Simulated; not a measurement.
# Rh2Mn2Ga5Ru5, r2SCAN: a self-consistent calculation at fixed positions

Program: an electronic-structure code (development build), plane waves with its own PAW datasets. The cell is a stack of two films. It was generated, and needn't be a real material.

## Input

Lengths are in Å, energies in eV and positions fractional. Keys for the starting density, mixing and convergence are left out.

```yaml
crystal:
  lattice:
    - [3.060421, -0.003176, -0.022426]
    - [-0.003176, 3.009538, 0.003046]
    - [-0.162549, 0.022077, 21.999802]
  atoms:
    - { symbol: Rh, position: [0.993559, 0.198809, 0.105679] }
    - { symbol: Rh, position: [0.961378, 0.196947, 0.247571] }
    - { symbol: Mn, position: [0.503775, 0.70163, 0.036058] }
    - { symbol: Mn, position: [0.445291, 0.726186, 0.180302] }
    - { symbol: Ga, position: [0.722769, 0.743502, 0.339789] }
    - { symbol: Ga, position: [0.682392, 0.765115, 0.477203] }
    - { symbol: Ga, position: [0.675318, 0.760093, 0.614659] }
    - { symbol: Ga, position: [0.73365, 0.773966, 0.747903] }
    - { symbol: Ga, position: [0.667849, 0.792887, 0.876019] }
    - { symbol: Ru, position: [0.207156, 0.260883, 0.410265] }
    - { symbol: Ru, position: [0.180739, 0.260576, 0.54974] }
    - { symbol: Ru, position: [0.182454, 0.276867, 0.676947] }
    - { symbol: Ru, position: [0.176677, 0.299561, 0.821545] }
    - { symbol: Ru, position: [0.188078, 0.294447, 0.949695] }
kpoints:
  mp_grid: { grid: [6, 6, 1], shift: [0.5, 0.0, 0.5] }
magnetization:
  spin_polarized: false
scf:
  occupations: { method: fermi_dirac, width: 0.1086 }
  lower_state_search: "off"
hamiltonian:
  pseudopotentials: { kind: paw }
  xc: r2scan
basis:
  ecutwfc: 500
```

## Result

- Free energy: -69042.1509 eV per cell, -4931.5822 eV per atom (its zero depends on the PAW datasets)
- Energy extrapolated to zero smearing: -69041.7792 eV per cell
- Valence electrons: 209
- k-points at the start of the run: 18
- Spin: not polarised

Electrons near each atom are the smooth valence density's integral over a sphere (radii in Å: Rh 1.40, Mn 1.40, Ga 1.40, Ru 1.40). The spheres may overlap, only waves up to 11 Å⁻¹ are summed, and the values aren't ionic charges.

| Atom | Electrons |
|---|---|
| Rh 1 | 16.22 |
| Rh 2 | 16.18 |
| Mn 3 | 14.41 |
| Mn 4 | 14.48 |
| Ga 5 | 12.17 |
| Ga 6 | 12.40 |
| Ga 7 | 12.63 |
| Ga 8 | 12.34 |
| Ga 9 | 12.69 |
| Ru 10 | 15.32 |
| Ru 11 | 15.35 |
| Ru 12 | 15.45 |
| Ru 13 | 15.51 |
| Ru 14 | 15.04 |

Long-wave Fourier components of the smooth valence density, as its integral over the cell times exp(-iG·r), in electrons:

| h k l | d, Å | Re | Im |
|---|---|---|---|
| 0 0 1 | 21.998 | 0.46 | 3.47 |
| 0 0 2 | 10.999 | -0.22 | -5.45 |
| 0 0 3 | 7.333 | -8.22 | -0.59 |
| 0 0 4 | 5.500 | -8.13 | 2.47 |
| 0 0 5 | 4.400 | 4.80 | -8.61 |
| 0 0 6 | 3.666 | -3.24 | -7.52 |
| 0 0 7 | 3.143 | -4.30 | 5.39 |
| 1 0 0 | 3.060 | 5.06 | -2.95 |
| 1 0 -1 | 3.037 | -8.65 | -4.25 |
| 1 0 1 | 3.025 | 1.12 | -8.80 |
| 0 1 0 | 3.010 | -1.49 | -2.61 |
| 0 1 1 | 2.983 | -1.75 | -4.58 |
| 0 1 -1 | 2.981 | -2.78 | 4.76 |
| 1 0 -2 | 2.959 | -7.34 | -12.1 |

This state isn't known to be the ground state.
